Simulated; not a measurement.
# Pt4CdAl2, r2SCAN with spin-orbit coupling: a self-consistent calculation at fixed positions

Program: an electronic-structure code (development build), plane waves with its own PAW datasets. The cell is a known structure type with other elements put in, at an estimated volume. It was generated, and needn't be a real material.

## Input

Lengths are in Å, energies in eV and positions fractional. Keys for the starting density, mixing and convergence are left out.

```yaml
crystal:
  lattice:
    - [0.0, 5.094942, 0.0]
    - [5.094942, 0.0, 0.0]
    - [2.547471, 2.547471, -5.174617]
  atoms:
    - { symbol: Pt, position: [0.375, 0.375, 0.75] }
    - { symbol: Pt, position: [0.625, 0.125, 0.25] }
    - { symbol: Pt, position: [0.875, 0.875, 0.75] }
    - { symbol: Pt, position: [0.125, 0.625, 0.25] }
    - { symbol: Cd, position: [0.0, 0.0, 0.0] }
    - { symbol: Al, position: [0.75, 0.25, 0.5] }
    - { symbol: Al, position: [0.5, 0.5, 0.0] }
kpoints:
  mp_grid: { grid: [4, 4, 4], shift: [0.0, 0.0, 0.0] }
magnetization:
  noncollinear: true
  spin_orbit: true
scf:
  occupations: { method: fermi_dirac }
hamiltonian:
  pseudopotentials: { kind: paw_fr }
  xc: r2scan
basis:
  ecutwfc: 500
```

## Result

- Free energy: -59380.7435 eV per cell, -8482.9634 eV per atom (its zero depends on the PAW datasets)
- Energy extrapolated to zero smearing: -59380.7065 eV per cell
- Valence electrons: 98
- k-points at the start of the run: 14
- Spin: spinor wavefunctions, with every site's spin moment under 0.01 μB

Electrons near each atom are the smooth valence density's integral over a sphere (radii in Å: Pt 1.40, Cd 1.40, Al 1.40). The spheres may overlap, only waves up to 11 Å⁻¹ are summed, and the values aren't ionic charges.

| Atom | Electrons |
|---|---|
| Pt 1 | 17.39 |
| Pt 2 | 17.39 |
| Pt 3 | 17.39 |
| Pt 4 | 17.39 |
| Cd 5 | 20.24 |
| Al 6 | 3.49 |
| Al 7 | 3.49 |

Long-wave Fourier components of the smooth valence density, as its integral over the cell times exp(-iG·r), in electrons:

| h k l | d, Å | Re | Im |
|---|---|---|---|
| 0 0 1 | 5.175 | 17.2 | 0.00 |
| 0 1 0 | 4.571 | 15.0 | -1.60 |
| 0 1 1 | 4.571 | 15.0 | 1.60 |
| 1 0 0 | 4.571 | 15.0 | 1.60 |
| 1 0 1 | 4.571 | 15.0 | -1.60 |
| 1 1 1 | 3.603 | 14.9 | 0.00 |
| 1 -1 0 | 3.603 | 14.9 | 0.00 |
| 1 1 0 | 2.957 | 14.3 | 43.1 |
| 1 1 2 | 2.957 | 14.3 | -43.1 |
| 1 -1 1 | 2.957 | 14.3 | 43.1 |
| 1 -1 -1 | 2.957 | 14.3 | -43.1 |
| 0 1 2 | 2.857 | 12.6 | -0.22 |
| 0 1 -1 | 2.857 | 12.6 | 0.22 |
| 1 0 2 | 2.857 | 12.6 | 0.22 |

This state isn't known to be the ground state.
